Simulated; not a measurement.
# Ti2Sb2, PBE: a self-consistent calculation at fixed positions

Program: an electronic-structure code (development build), plane waves with its own PAW datasets. The cell is a known structure type with other elements put in, at an estimated volume. It was generated, and needn't be a real material.

## Input

Lengths are in Å, energies in eV and positions fractional. Keys for the starting density, mixing and convergence are left out.

```yaml
crystal:
  lattice:
    - [1.811314, 3.137287, 0.0]
    - [-1.811314, 3.137287, 0.0]
    - [0.0, 0.0, 7.08577]
  atoms:
    - { symbol: Ti, position: [0.0, 0.0, 0.0] }
    - { symbol: Ti, position: [0.0, 0.0, 0.5] }
    - { symbol: Sb, position: [0.3333, 0.3334, 0.25] }
    - { symbol: Sb, position: [0.6666, 0.6667, 0.75] }
kpoints:
  mp_grid: { grid: [6, 6, 3], shift: [0.0, 0.0, 0.0] }
magnetization:
  spin_polarized: false
scf:
  occupations: { method: cold, width: 0.0411 }
  lower_state_search: "off"
hamiltonian:
  pseudopotentials: { kind: paw }
  xc: pbe
basis:
  ecutwfc: 420
```

## Result

- Free energy: -17969.7945 eV per cell, -4492.4486 eV per atom (its zero depends on the PAW datasets)
- Energy extrapolated to zero smearing: -17969.7939 eV per cell
- Valence electrons: 54
- k-points at the start of the run: 26
- Spin: not polarised

Electrons near each atom are the smooth valence density's integral over a sphere (radii in Å: Ti 1.40, Sb 1.40). The spheres may overlap, only waves up to 11 Å⁻¹ are summed, and the values aren't ionic charges.

| Atom | Electrons |
|---|---|
| Ti 1 | 10.96 |
| Ti 2 | 10.96 |
| Sb 3 | 13.41 |
| Sb 4 | 13.41 |

Long-wave Fourier components of the smooth valence density, as its integral over the cell times exp(-iG·r), in electrons:

| h k l | d, Å | Re | Im |
|---|---|---|---|
| 0 0 2 | 3.543 | -3.81 | 0.00 |
| 1 0 0 | 3.137 | 5.88 | 0.00 |
| 0 1 0 | 3.137 | 5.88 | 0.00 |
| 1 1 0 | 3.137 | 5.89 | 0.00 |
| 0 1 1 | 2.869 | -14.8 | 0.00 |
| 0 1 -1 | 2.869 | 14.8 | 0.00 |
| 1 0 1 | 2.869 | -14.8 | 0.00 |
| 1 0 -1 | 2.869 | 14.8 | 0.00 |
| 1 1 1 | 2.869 | 14.8 | 0.00 |
| 1 1 -1 | 2.869 | -14.8 | 0.00 |
| 1 0 2 | 2.349 | 18.6 | 0.00 |
| 1 0 -2 | 2.349 | 18.6 | 0.00 |
| 0 1 2 | 2.349 | 18.6 | 0.00 |
| 0 1 -2 | 2.349 | 18.6 | 0.00 |

This state isn't known to be the ground state.
